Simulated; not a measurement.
# N4O3CH6, PBE: a self-consistent calculation at fixed positions

Program: an electronic-structure code (development build), plane waves with its own PAW datasets. The system is an isolated atom, molecule or cluster in a periodic box.

## Input

Lengths are in Å, energies in eV and positions fractional. Keys for the starting density, mixing and convergence are left out.

```yaml
crystal:
  lattice:
    - [11.505251, 0.0, 0.0]
    - [0.0, 11.207953, 0.0]
    - [0.0, 0.0, 11.256646]
  atoms:
    - { symbol: "N", position: [0.429374908, 0.501015804, 0.489637922] }
    - { symbol: O, position: [0.384933578, 0.591965881, 0.5799311] }
    - { symbol: O, position: [0.446454228, 0.564501552, 0.672257444] }
    - { symbol: "N", position: [0.569418651, 0.580794731, 0.653865972] }
    - { symbol: O, position: [0.604205941, 0.490729908, 0.59225519] }
    - { symbol: "N", position: [0.395708936, 0.395152956, 0.518391634] }
    - { symbol: C, position: [0.556375354, 0.514336072, 0.481203546] }
    - { symbol: "N", position: [0.588263975, 0.621281448, 0.410590501] }
    - { symbol: H, position: [0.577103476, 0.670833575, 0.623153014] }
    - { symbol: H, position: [0.320660697, 0.3825763, 0.53268244] }
    - { symbol: H, position: [0.410850047, 0.329166425, 0.460260666] }
    - { symbol: H, position: [0.582846232, 0.421705365, 0.422769842] }
    - { symbol: H, position: [0.679339303, 0.598802245, 0.405958252] }
    - { symbol: H, position: [0.549657897, 0.608618263, 0.327742556] }
kpoints:
  mp_grid: { grid: [1, 1, 1], shift: [0.0, 0.0, 0.0] }
magnetization:
  spin_polarized: false
scf:
  occupations: { method: fermi_dirac }
  lower_state_search: "off"
hamiltonian:
  pseudopotentials: { kind: paw }
  xc: pbe
basis:
  ecutwfc: 420
```

## Result

- Free energy: -3572.5602 eV per cell, -255.1829 eV per atom (its zero depends on the PAW datasets)
- Energy extrapolated to zero smearing: -3572.5602 eV per cell
- Valence electrons: 48
- k-points at the start of the run: 1
- Spin: not polarised

Electrons near each atom are the smooth valence density's integral over a sphere (radii in Å: N 1.02, O 0.95, C 1.06, H 0.66). The spheres may overlap, only waves up to 11 Å⁻¹ are summed, and the values aren't ionic charges.

| Atom | Electrons |
|---|---|
| N 1 | 5.68 |
| O 2 | 5.95 |
| O 3 | 6.07 |
| N 4 | 5.79 |
| O 5 | 6.15 |
| N 6 | 5.95 |
| C 7 | 4.88 |
| N 8 | 5.35 |
| H 9 | 0.87 |
| H 10 | 1.24 |
| H 11 | 0.98 |
| H 12 | 0.73 |
| H 13 | 0.86 |
| H 14 | 0.91 |

Long-wave Fourier components of the smooth valence density, as its integral over the cell times exp(-iG·r), in electrons:

| h k l | d, Å | Re | Im |
|---|---|---|---|
| 1 0 0 | 11.505 | -39.2 | -0.73 |
| 0 0 1 | 11.257 | -37.6 | 11.4 |
| 0 1 0 | 11.208 | -40.4 | 8.41 |
| 1 0 1 | 8.046 | 32.7 | -8.21 |
| 1 0 -1 | 8.046 | 28.2 | 11.1 |
| 1 1 0 | 8.028 | 29.9 | -6.90 |
| 1 -1 0 | 8.028 | 36.3 | 7.62 |
| 0 1 1 | 7.942 | 28.6 | -15.1 |
| 0 1 -1 | 7.942 | 34.6 | 5.77 |
| 1 1 1 | 6.536 | -21.6 | 13.6 |
| 1 1 -1 | 6.536 | -24.2 | -7.41 |
| 1 -1 1 | 6.536 | -32.7 | 2.15 |
| 1 -1 -1 | 6.536 | -24.2 | -12.0 |
| 2 0 0 | 5.753 | 18.6 | 0.64 |

This state isn't known to be the ground state.
